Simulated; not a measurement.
# Eu2Si2K2S8, revPBE: a self-consistent calculation at fixed positions

Program: an electronic-structure code (development build), plane waves with its own PAW datasets. The cell is a slab in vacuum. It was generated, and needn't be a real material.

## Input

Lengths are in Å, energies in eV and positions fractional. Keys for the starting density, mixing and convergence are left out.

```yaml
crystal:
  lattice:
    - [12.562329, 0.0, 0.0]
    - [0.100953, -6.431953, 0.0]
    - [0.0, 0.0, 13.224812]
  atoms:
    - { symbol: Eu, position: [0.259712, 0.213097, 0.160944] }
    - { symbol: Eu, position: [0.530689, 0.722659, 0.020876] }
    - { symbol: Si, position: [0.980221, 0.162638, 0.252025] }
    - { symbol: Si, position: [0.396816, 0.693682, 0.261712] }
    - { symbol: K, position: [0.553061, 0.194323, 0.310237] }
    - { symbol: K, position: [0.820482, 0.685551, 0.208484] }
    - { symbol: S, position: [0.318867, 0.933628, 0.325839] }
    - { symbol: S, position: [0.049341, 0.439412, 0.192384] }
    - { symbol: S, position: [0.713147, 0.448123, 0.011307] }
    - { symbol: S, position: [0.059091, 0.950013, 0.169153] }
    - { symbol: S, position: [0.820272, 0.17346, 0.282316] }
    - { symbol: S, position: [0.561306, 0.666406, 0.243655] }
    - { symbol: S, position: [0.318735, 0.630366, 0.091895] }
    - { symbol: S, position: [0.45709, 0.165193, 0.071956] }
kpoints:
  mp_grid: { grid: [2, 3, 1], shift: [0.5, 0.5, 0.0] }
magnetization:
  spin_polarized: false
scf:
  occupations: { method: methfessel_paxton, width: 0.1846 }
  lower_state_search: "off"
hamiltonian:
  pseudopotentials: { kind: paw }
  xc: revpbe
basis:
  ecutwfc: 420
```

## Result

- Free energy: -29139.3467 eV per cell, -2081.3819 eV per atom (its zero depends on the PAW datasets)
- Energy extrapolated to zero smearing: -29139.3340 eV per cell
- Valence electrons: 108
- k-points at the start of the run: 3
- Spin: not polarised

Electrons near each atom are the smooth valence density's integral over a sphere (radii in Å: Eu 1.40, Si 1.40, K 1.40, S 1.32). The spheres may overlap, only waves up to 11 Å⁻¹ are summed, and the values aren't ionic charges.

| Atom | Electrons |
|---|---|
| Eu 1 | 14.61 |
| Eu 2 | 14.60 |
| Si 3 | 3.98 |
| Si 4 | 3.68 |
| K 5 | 7.80 |
| K 6 | 7.81 |
| S 7 | 5.45 |
| S 8 | 5.31 |
| S 9 | 5.03 |
| S 10 | 5.41 |
| S 11 | 5.39 |
| S 12 | 5.40 |
| S 13 | 5.20 |
| S 14 | 5.18 |

Long-wave Fourier components of the smooth valence density, as the integral over the cell of the density times exp(-iG·r), in electrons:

| h k l | d, Å | Re | Im |
|---|---|---|---|
| 0 0 1 | 13.225 | 40.8 | -72.9 |
| 1 0 0 | 12.561 | -24.1 | -7.09 |
| 1 0 1 | 9.107 | -23.7 | 0.74 |
| 1 0 -1 | 9.107 | -6.42 | -9.58 |
| 0 0 2 | 6.612 | -19.4 | -26.7 |
| 0 1 0 | 6.432 | -0.30 | -0.61 |
| 2 0 0 | 6.280 | 5.20 | 3.32 |
| 1 0 2 | 5.851 | -33.2 | -0.27 |
| 1 0 -2 | 5.851 | -3.21 | 7.05 |
| 0 1 1 | 5.784 | -17.4 | 3.05 |
| 0 1 -1 | 5.784 | -1.75 | 13.0 |
| 1 1 0 | 5.762 | -8.06 | -21.6 |
| 1 -1 0 | 5.689 | 12.1 | 1.10 |
| 2 0 1 | 5.673 | 10.6 | -2.01 |

This state isn't known to be the ground state. Spin polarisation was switched off, and a magnetic state may lie much lower.
